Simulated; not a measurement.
# Dy10Ru4, PBE: a self-consistent calculation at fixed positions

Program: an electronic-structure code (development build), plane waves with its own PAW datasets. The cell is disordered. It was generated, and needn't be a real material.

## Input

Lengths are in Å, energies in eV and positions fractional. Keys for the starting density, mixing and convergence are left out.

```yaml
crystal:
  lattice:
    - [6.685408, -0.957675, -0.822177]
    - [0.0684, 7.268487, -0.704286]
    - [-0.866554, -2.173581, 8.144789]
  atoms:
    - { symbol: Dy, position: [0.936661, 0.306202, 0.779717] }
    - { symbol: Dy, position: [0.80152, 0.412283, 0.2735] }
    - { symbol: Dy, position: [0.217549, 0.169294, 0.52221] }
    - { symbol: Dy, position: [0.094912, 0.750476, 0.195201] }
    - { symbol: Ru, position: [0.804847, 0.060099, 0.95417] }
    - { symbol: Ru, position: [0.61098, 0.108562, 0.469193] }
    - { symbol: Ru, position: [0.846709, 0.031117, 0.25527] }
    - { symbol: Ru, position: [0.696321, 0.718676, 0.557034] }
    - { symbol: Dy, position: [0.540245, 0.704194, 0.212196] }
    - { symbol: Dy, position: [0.496659, 0.708241, 0.84175] }
    - { symbol: Dy, position: [0.515139, 0.302623, 0.892345] }
    - { symbol: Dy, position: [0.389962, 0.0772, 0.128402] }
    - { symbol: Dy, position: [0.039416, 0.756508, 0.823186] }
    - { symbol: Dy, position: [0.263091, 0.570135, 0.458689] }
kpoints:
  mp_grid: { grid: [3, 3, 3], shift: [0.5, 0.5, 0.5] }
magnetization:
  spin_polarized: false
scf:
  occupations: { method: fermi_dirac }
  lower_state_search: "off"
hamiltonian:
  pseudopotentials: { kind: paw }
  xc: pbe
basis:
  ecutwfc: 420
```

## Result

- Free energy: -129527.9436 eV per cell, -9251.9960 eV per atom (its zero depends on the PAW datasets)
- Energy extrapolated to zero smearing: -129524.4627 eV per cell
- Valence electrons: 264
- k-points at the start of the run: 14
- Spin: not polarised

Electrons near each atom are the smooth valence density's integral over a sphere (radii in Å: Dy 1.40, Ru 1.40). The spheres may overlap, only waves up to 11 Å⁻¹ are summed, and the values aren't ionic charges.

| Atom | Electrons |
|---|---|
| Dy 1 | 17.95 |
| Dy 2 | 18.06 |
| Dy 3 | 18.03 |
| Dy 4 | 18.09 |
| Ru 5 | 15.01 |
| Ru 6 | 14.93 |
| Ru 7 | 15.12 |
| Ru 8 | 14.88 |
| Dy 9 | 18.14 |
| Dy 10 | 18.05 |
| Dy 11 | 18.04 |
| Dy 12 | 18.03 |
| Dy 13 | 18.03 |
| Dy 14 | 18.03 |

Long-wave Fourier components of the smooth valence density, as its integral over the cell times exp(-iG·r), in electrons:

| h k l | d, Å | Re | Im |
|---|---|---|---|
| 0 0 1 | 7.712 | 5.80 | -15.6 |
| 0 1 0 | 6.709 | 8.09 | 7.76 |
| 1 0 0 | 6.560 | -13.1 | 16.8 |
| 0 1 -1 | 6.406 | 4.25 | 17.8 |
| 1 0 -1 | 5.715 | -7.08 | 5.52 |
| 1 -1 0 | 5.236 | -12.1 | 8.75 |
| 1 1 -1 | 4.605 | 25.8 | 9.82 |
| 1 -1 1 | 4.561 | -20.3 | -3.93 |
| 1 0 1 | 4.495 | -1.95 | 18.0 |
| 0 1 1 | 4.315 | 22.8 | -6.02 |
| 1 1 0 | 4.286 | 13.6 | 4.63 |
| 1 -1 -1 | 4.134 | -2.78 | -30.7 |
| 0 1 -2 | 4.078 | 8.56 | -6.59 |
| 0 0 2 | 3.856 | -19.8 | 25.5 |

This state isn't known to be the ground state.
